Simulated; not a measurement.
# InPrAg2, PBE: a self-consistent calculation at fixed positions

Program: an electronic-structure code (development build), plane waves with its own PAW datasets. The cell matches entry 1509648 of the Crystallography Open Database, at 1.037 times its volume per atom.

## Input

Lengths are in Å, energies in eV and positions fractional. Keys for the starting density, mixing and convergence are left out.

```yaml
crystal:
  lattice:
    - [0.0, 3.580198, 3.580198]
    - [3.580198, 0.0, 3.580198]
    - [3.580198, 3.580198, 0.0]
  atoms:
    - { symbol: In, position: [0.0, 0.0, 0.0] }
    - { symbol: Pr, position: [0.5, 0.5, 0.5] }
    - { symbol: Ag, position: [0.25, 0.25, 0.25] }
    - { symbol: Ag, position: [0.75, 0.75, 0.75] }
kpoints:
  mp_grid: { grid: [4, 4, 4], shift: [0.0, 0.0, 0.0] }
magnetization:
  spin_polarized: false
scf:
  occupations: { method: fermi_dirac }
  lower_state_search: "off"
hamiltonian:
  pseudopotentials: { kind: paw }
  xc: pbe
basis:
  ecutwfc: 420
```

## Result

- Free energy: -27714.1799 eV per cell, -6928.5450 eV per atom (its zero depends on the PAW datasets)
- Energy extrapolated to zero smearing: -27713.9423 eV per cell
- Valence electrons: 64
- k-points at the start of the run: 8
- Spin: not polarised

Electrons near each atom are the smooth valence density's integral over a sphere (radii in Å: In 1.40, Pr 1.40, Ag 1.40). The spheres may overlap, only waves up to 11 Å⁻¹ are summed, and the values aren't ionic charges.

| Atom | Electrons |
|---|---|
| In 1 | 11.42 |
| Pr 2 | 10.42 |
| Ag 3 | 18.09 |
| Ag 4 | 18.09 |

Long-wave Fourier components of the smooth valence density, as its integral over the cell times exp(-iG·r), in electrons:

| h k l | d, Å | Re | Im |
|---|---|---|---|
| 0 1 0 | 4.134 | 1.53 | 0.00 |
| 1 0 0 | 4.134 | 1.53 | 0.00 |
| 0 0 1 | 4.134 | 1.53 | 0.00 |
| 1 1 1 | 4.134 | 1.53 | 0.00 |
| 1 1 0 | 3.580 | -12.6 | 0.00 |
| 0 1 1 | 3.580 | -12.6 | 0.00 |
| 1 0 1 | 3.580 | -12.6 | 0.00 |
| 1 -1 0 | 2.532 | 32.4 | 0.00 |
| 0 1 -1 | 2.532 | 32.4 | 0.00 |
| 1 0 -1 | 2.532 | 32.4 | 0.00 |
| 1 2 1 | 2.532 | 32.4 | 0.00 |
| 2 1 1 | 2.532 | 32.4 | 0.00 |
| 1 1 2 | 2.532 | 32.4 | 0.00 |
| 0 2 1 | 2.159 | 2.23 | 0.00 |

This state isn't known to be the ground state.
